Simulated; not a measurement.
# In2Sb4S7Br2, PBEsol: a self-consistent calculation at fixed positions

Program: an electronic-structure code (development build), plane waves with its own PAW datasets. The cell is a crystal's, with a point defect. It was generated, and needn't be a real material.

## Input

Lengths are in Å, energies in eV and positions fractional. Keys for the starting density, mixing and convergence are left out.

```yaml
crystal:
  lattice:
    - [0.048702, 3.966601, 0.008111]
    - [9.939767, -1.856242, -0.20679]
    - [-4.129069, 1.906364, -10.369771]
  atoms:
    - { symbol: In, position: [0.362821, 0.124403, 0.436241] }
    - { symbol: In, position: [0.677022, 0.888371, 0.560813] }
    - { symbol: Sb, position: [0.026029, 0.3042, 0.2243] }
    - { symbol: Sb, position: [0.945008, 0.690715, 0.792637] }
    - { symbol: Sb, position: [0.724732, 0.303671, 0.891618] }
    - { symbol: Sb, position: [0.334121, 0.702771, 0.108318] }
    - { symbol: S, position: [0.203938, 0.06088, 0.647426] }
    - { symbol: S, position: [0.818936, 0.923088, 0.358081] }
    - { symbol: S, position: [0.295682, 0.515607, 0.875929] }
    - { symbol: S, position: [0.676081, 0.510652, 0.124029] }
    - { symbol: S, position: [0.104231, 0.156843, 0.965662] }
    - { symbol: S, position: [0.943777, 0.850584, 0.034837] }
    - { symbol: S, position: [0.439621, 0.121948, 0.208197] }
    - { symbol: Br, position: [0.872344, 0.318432, 0.517823] }
    - { symbol: Br, position: [0.127709, 0.664165, 0.469229] }
kpoints:
  mp_grid: { grid: [5, 2, 2], shift: [0.5, 0.5, 0.0] }
magnetization:
  spin_polarized: false
scf:
  occupations: { method: cold, width: 0.0335 }
  lower_state_search: "off"
hamiltonian:
  pseudopotentials: { kind: paw }
  xc: pbesol
basis:
  ecutwfc: 420
```

## Result

- Free energy: -48354.1028 eV per cell, -3223.6069 eV per atom (its zero depends on the PAW datasets)
- Energy extrapolated to zero smearing: -48354.1028 eV per cell
- Valence electrons: 142
- k-points at the start of the run: 10
- Spin: not polarised

Electrons near each atom are the smooth valence density's integral over a sphere (radii in Å: In 1.40, Sb 1.40, S 1.32, Br 1.40). The spheres may overlap, only waves up to 11 Å⁻¹ are summed, and the values aren't ionic charges.

| Atom | Electrons |
|---|---|
| In 1 | 11.41 |
| In 2 | 11.41 |
| Sb 3 | 12.81 |
| Sb 4 | 12.79 |
| Sb 5 | 12.80 |
| Sb 6 | 12.85 |
| S 7 | 5.24 |
| S 8 | 5.27 |
| S 9 | 5.17 |
| S 10 | 5.17 |
| S 11 | 5.10 |
| S 12 | 5.14 |
| S 13 | 5.20 |
| Br 14 | 6.08 |
| Br 15 | 6.00 |

Long-wave Fourier components of the smooth valence density, as its integral over the cell times exp(-iG·r), in electrons:

| h k l | d, Å | Re | Im |
|---|---|---|---|
| 0 0 1 | 10.456 | 5.99 | -6.33 |
| 0 1 0 | 9.324 | 2.75 | -3.42 |
| 0 1 -1 | 8.633 | -14.5 | 5.27 |
| 0 1 1 | 5.989 | -34.4 | -1.99 |
| 0 1 -2 | 5.454 | -5.86 | 7.14 |
| 0 0 2 | 5.228 | 10.1 | 1.30 |
| 0 2 -1 | 4.957 | -15.2 | -4.09 |
| 0 2 0 | 4.662 | -28.4 | -5.57 |
| 0 2 -2 | 4.317 | -0.29 | 6.34 |
| 0 1 2 | 3.998 | 27.2 | -0.75 |
| 1 0 0 | 3.885 | 12.0 | 1.61 |
| 1 -1 1 | 3.845 | 13.1 | 1.07 |
| 0 2 1 | 3.790 | -13.2 | 0.01 |
| 1 0 1 | 3.777 | -10.0 | 4.25 |

This state isn't known to be the ground state.
